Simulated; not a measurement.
# Ag2Be4, a composed functional: a self-consistent calculation at fixed positions

Program: an electronic-structure code (development build), plane waves with its own PAW datasets. The cell is a slab in vacuum. It was generated, and needn't be a real material.

## Input

Lengths are in Å, energies in eV and positions fractional. Keys for the starting density, mixing and convergence are left out.

```yaml
crystal:
  lattice:
    - [4.458623, 0.0, 0.0]
    - [2.165442, -3.809078, 0.0]
    - [0.0, 0.0, 19.31094973]
  atoms:
    - { symbol: Ag, position: [0.206715, 0.200063, 0.51474373] }
    - { symbol: Ag, position: [0.571917, 0.49078, 0.55983522] }
    - { symbol: Be, position: [0.721919, 0.689723, 0.4410466] }
    - { symbol: Be, position: [0.231625, 0.674174, 0.44016478] }
    - { symbol: Be, position: [0.71451, 0.201496, 0.44543222] }
    - { symbol: Be, position: [0.920267, 0.795252, 0.52810721] }
kpoints:
  mp_grid: { grid: [5, 5, 1], shift: [0.0, 0.0, 0.0] }
magnetization:
  spin_polarized: false
scf:
  occupations: { method: fermi_dirac, width: 0.1094 }
  lower_state_search: "off"
hamiltonian:
  pseudopotentials: { kind: paw }
  xc:
    exchange: { pbe: { weight: 1.0, kappa: 0.884, mu: 0.1179 } }
    correlation: pbesol
efield:
  axis: 3
  dipole_correction: true
basis:
  ecutwfc: 420
```

## Result

- Free energy: -15392.7945 eV per cell, -2565.4658 eV per atom (its zero depends on the PAW datasets)
- Energy extrapolated to zero smearing: -15392.7330 eV per cell
- Valence electrons: 46
- k-points at the start of the run: 13
- Spin: not polarised

Electrons near each atom are the smooth valence density's integral over a sphere (radii in Å: Ag 1.40, Be 1.31). The spheres may overlap, only waves up to 11 Å⁻¹ are summed, and the values aren't ionic charges.

| Atom | Electrons |
|---|---|
| Ag 1 | 18.30 |
| Ag 2 | 18.16 |
| Be 3 | 1.96 |
| Be 4 | 1.92 |
| Be 5 | 1.98 |
| Be 6 | 2.06 |

Long-wave Fourier components of the smooth valence density, as its integral over the cell times exp(-iG·r), in electrons:

| h k l | d, Å | Re | Im |
|---|---|---|---|
| 0 0 1 | 19.311 | -43.5 | 6.90 |
| 0 0 2 | 9.655 | 36.8 | -12.8 |
| 0 0 3 | 6.437 | -27.4 | 17.0 |
| 0 0 4 | 4.828 | 17.5 | -18.8 |
| 1 0 0 | 3.876 | -8.70 | -6.35 |
| 0 0 5 | 3.862 | -8.75 | 18.4 |
| 1 1 0 | 3.820 | 1.89 | -12.3 |
| 0 1 0 | 3.809 | -10.3 | -13.0 |
| 1 0 1 | 3.800 | 6.94 | 2.62 |
| 1 0 -1 | 3.800 | 8.52 | 10.9 |
| 1 1 1 | 3.747 | 1.80 | 15.2 |
| 1 1 -1 | 3.747 | -3.69 | 8.35 |
| 0 1 1 | 3.737 | 10.9 | 8.30 |
| 0 1 -1 | 3.737 | 7.48 | 17.5 |

This state isn't known to be the ground state.
